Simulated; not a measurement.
# Li2Zn2Sn2, PBE: a self-consistent calculation at fixed positions

Program: an electronic-structure code (development build), plane waves with its own PAW datasets. The cell is a known structure type with other elements put in, then strained and with its atoms displaced. It was generated, and needn't be a real material.

## Input

Lengths are in Å, energies in eV and positions fractional. Keys for the starting density, mixing and convergence are left out.

```yaml
crystal:
  lattice:
    - [2.266403, 3.803255, -0.011638]
    - [-2.124532, 3.721346, -0.019915]
    - [0.01331, -0.029295, 6.895182]
  atoms:
    - { symbol: Li, position: [0.997926, 0.006543, 0.253645] }
    - { symbol: Li, position: [0.020304, 0.002315, 0.747409] }
    - { symbol: Zn, position: [0.328884, 0.310393, 0.06351] }
    - { symbol: Zn, position: [0.659332, 0.668331, 0.580119] }
    - { symbol: Sn, position: [0.360036, 0.313735, 0.482037] }
    - { symbol: Sn, position: [0.67483, 0.662207, 0.96006] }
kpoints:
  mp_grid: { grid: [5, 5, 3], shift: [0.0, 0.5, 0.0] }
magnetization:
  spin_polarized: false
scf:
  occupations: { method: fermi_dirac, width: 0.1244 }
  lower_state_search: "off"
hamiltonian:
  pseudopotentials: { kind: paw }
  xc: pbe
basis:
  ecutwfc: 420
```

## Result

- Free energy: -19096.7115 eV per cell, -3182.7853 eV per atom (its zero depends on the PAW datasets)
- Energy extrapolated to zero smearing: -19096.6503 eV per cell
- Valence electrons: 58
- k-points at the start of the run: 38
- Spin: not polarised

Electrons near each atom are the smooth valence density's integral over a sphere (radii in Å: Li 1.40, Zn 1.40, Sn 1.40). The spheres may overlap, only waves up to 11 Å⁻¹ are summed, and the values aren't ionic charges.

| Atom | Electrons |
|---|---|
| Li 1 | 2.58 |
| Li 2 | 2.70 |
| Zn 3 | 11.37 |
| Zn 4 | 11.49 |
| Sn 5 | 12.36 |
| Sn 6 | 12.41 |

Long-wave Fourier components of the smooth valence density, as its integral over the cell times exp(-iG·r), in electrons:

| h k l | d, Å | Re | Im |
|---|---|---|---|
| 0 0 1 | 6.895 | 0.09 | 2.73 |
| 1 0 0 | 3.854 | -16.2 | 0.59 |
| 1 1 0 | 3.760 | -15.8 | -1.15 |
| 0 1 0 | 3.730 | -12.7 | -1.32 |
| 0 0 2 | 3.447 | 24.1 | -7.71 |
| 1 0 -1 | 3.365 | 11.1 | 1.77 |
| 1 0 1 | 3.363 | -7.21 | -0.34 |
| 1 1 -1 | 3.313 | -11.5 | -1.48 |
| 0 1 -1 | 3.291 | 9.38 | 2.54 |
| 1 1 1 | 3.289 | 7.30 | -2.40 |
| 0 1 1 | 3.270 | -10.0 | -0.61 |
| 1 0 -2 | 2.571 | -14.1 | -4.45 |
| 1 0 2 | 2.568 | -16.4 | 2.69 |
| 1 1 -2 | 2.552 | -14.9 | -2.47 |

This state isn't known to be the ground state.
